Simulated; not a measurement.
# MnAlF5, PBE: a self-consistent calculation at fixed positions

Program: an electronic-structure code (development build), plane waves with its own PAW datasets. The cell is a known structure type with other elements put in, then strained and with its atoms displaced. It was generated, and needn't be a real material.

## Input

Lengths are in Å, energies in eV and positions fractional. Keys for the starting density, mixing and convergence are left out.

```yaml
crystal:
  lattice:
    - [0.000484, -0.000609, 3.598335]
    - [3.75396, -3.135058, 1.800204]
    - [3.754258, 3.135995, -1.799192]
  atoms:
    - { symbol: Mn, position: [0.057281, 0.964976, 0.009673] }
    - { symbol: Al, position: [0.039983, 0.496675, 0.488706] }
    - { symbol: F, position: [0.902127, 0.816167, 0.697588] }
    - { symbol: F, position: [0.00558, 0.220567, 0.26172] }
    - { symbol: F, position: [0.509193, 0.470375, 0.546424] }
    - { symbol: F, position: [0.768267, 0.75597, 0.198674] }
    - { symbol: F, position: [0.320431, 0.207733, 0.740737] }
kpoints:
  mp_grid: { grid: [6, 4, 4], shift: [0.5, 0.5, 0.5] }
magnetization:
  spin_polarized: false
scf:
  occupations: { method: gaussian, width: 0.0311 }
  lower_state_search: "off"
hamiltonian:
  pseudopotentials: { kind: paw }
  xc: pbe
basis:
  ecutwfc: 420
```

## Result

- Free energy: -8479.8071 eV per cell, -1211.4010 eV per atom (its zero depends on the PAW datasets)
- Energy extrapolated to zero smearing: -8479.8004 eV per cell
- Valence electrons: 53
- k-points at the start of the run: 48
- Spin: not polarised

Electrons near each atom are the smooth valence density's integral over a sphere (radii in Å: Mn 1.40, Al 1.40, F 0.96). The spheres may overlap, only waves up to 11 Å⁻¹ are summed, and the values aren't ionic charges.

| Atom | Electrons |
|---|---|
| Mn 1 | 14.53 |
| Al 2 | 5.32 |
| F 3 | 6.76 |
| F 4 | 6.76 |
| F 5 | 6.87 |
| F 6 | 6.77 |
| F 7 | 6.79 |

Long-wave Fourier components of the smooth valence density, as its integral over the cell times exp(-iG·r), in electrons:

| h k l | d, Å | Re | Im |
|---|---|---|---|
| 0 0 1 | 4.813 | 4.15 | 1.03 |
| 0 1 0 | 4.812 | 10.3 | 1.23 |
| 0 1 1 | 3.754 | 17.5 | 4.72 |
| 1 1 0 | 3.245 | 4.36 | 1.21 |
| 1 0 -1 | 3.245 | 6.62 | 3.77 |
| 0 1 -1 | 3.135 | 14.4 | 3.97 |
| 1 1 -1 | 3.121 | 15.6 | -2.29 |
| 1 0 0 | 3.120 | 13.1 | -0.12 |
| 0 0 2 | 2.407 | -4.01 | -9.34 |
| 0 2 0 | 2.406 | -3.93 | 5.31 |
| 1 2 0 | 2.400 | -5.95 | -1.25 |
| 1 1 1 | 2.400 | -6.01 | -3.91 |
| 1 0 -2 | 2.400 | -5.52 | -4.34 |
| 1 -1 -1 | 2.399 | -6.70 | -6.28 |

This state isn't known to be the ground state.
